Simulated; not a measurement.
# Se2Mg, r2SCAN: a self-consistent calculation at fixed positions

Program: an electronic-structure code (development build), plane waves with its own PAW datasets. The cell is a crystal's, with a point defect. It was generated, and needn't be a real material.

## Input

Lengths are in Å, energies in eV and positions fractional. Keys for the starting density, mixing and convergence are left out.

```yaml
crystal:
  lattice:
    - [3.739883, -0.031714, -0.082992]
    - [-1.897406, 3.238992, 0.023757]
    - [-2.019044, 1.055695, 6.405922]
  atoms:
    - { symbol: Se, position: [0.046184, 0.042125, 0.982708] }
    - { symbol: Se, position: [0.28112, 0.796198, 0.740946] }
    - { symbol: Mg, position: [0.692576, 0.255546, 0.235705] }
kpoints:
  mp_grid: { grid: [6, 6, 3], shift: [0.5, 0.5, 0.0] }
magnetization:
  spin_polarized: false
scf:
  occupations: { method: gaussian, width: 0.0564 }
  lower_state_search: "off"
hamiltonian:
  pseudopotentials: { kind: paw }
  xc: r2scan
basis:
  ecutwfc: 500
```

## Result

- Free energy: -12881.4163 eV per cell, -4293.8054 eV per atom (its zero depends on the PAW datasets)
- Energy extrapolated to zero smearing: -12881.4119 eV per cell
- Valence electrons: 42
- k-points at the start of the run: 54
- Spin: not polarised

Electrons near each atom are the smooth valence density's integral over a sphere (radii in Å: Se 1.40, Mg 1.40). The spheres may overlap, only waves up to 11 Å⁻¹ are summed, and the values aren't ionic charges.

| Atom | Electrons |
|---|---|
| Se 1 | 15.11 |
| Se 2 | 14.85 |
| Mg 3 | 8.87 |

Long-wave Fourier components of the smooth valence density, as its integral over the cell times exp(-iG·r), in electrons:

| h k l | d, Å | Re | Im |
|---|---|---|---|
| 0 0 1 | 6.365 | 14.4 | 7.18 |
| 1 -1 -1 | 3.229 | 13.0 | 2.92 |
| 0 1 0 | 3.184 | 13.8 | 0.65 |
| 0 0 2 | 3.183 | -7.19 | -0.48 |
| 1 0 0 | 3.142 | 5.97 | -7.51 |
| 1 0 -1 | 3.083 | -7.30 | -3.36 |
| 1 -1 0 | 3.053 | -6.42 | -4.19 |
| 0 1 1 | 3.043 | -6.86 | 0.31 |
| 1 -1 -2 | 2.733 | 26.7 | -1.20 |
| 0 1 -1 | 2.685 | 25.4 | -7.91 |
| 1 0 1 | 2.611 | 25.3 | -0.29 |
| 1 0 -2 | 2.511 | 12.4 | -1.98 |
| 0 1 2 | 2.449 | 6.68 | -3.30 |
| 1 -1 1 | 2.439 | 7.60 | -2.81 |

This state isn't known to be the ground state.
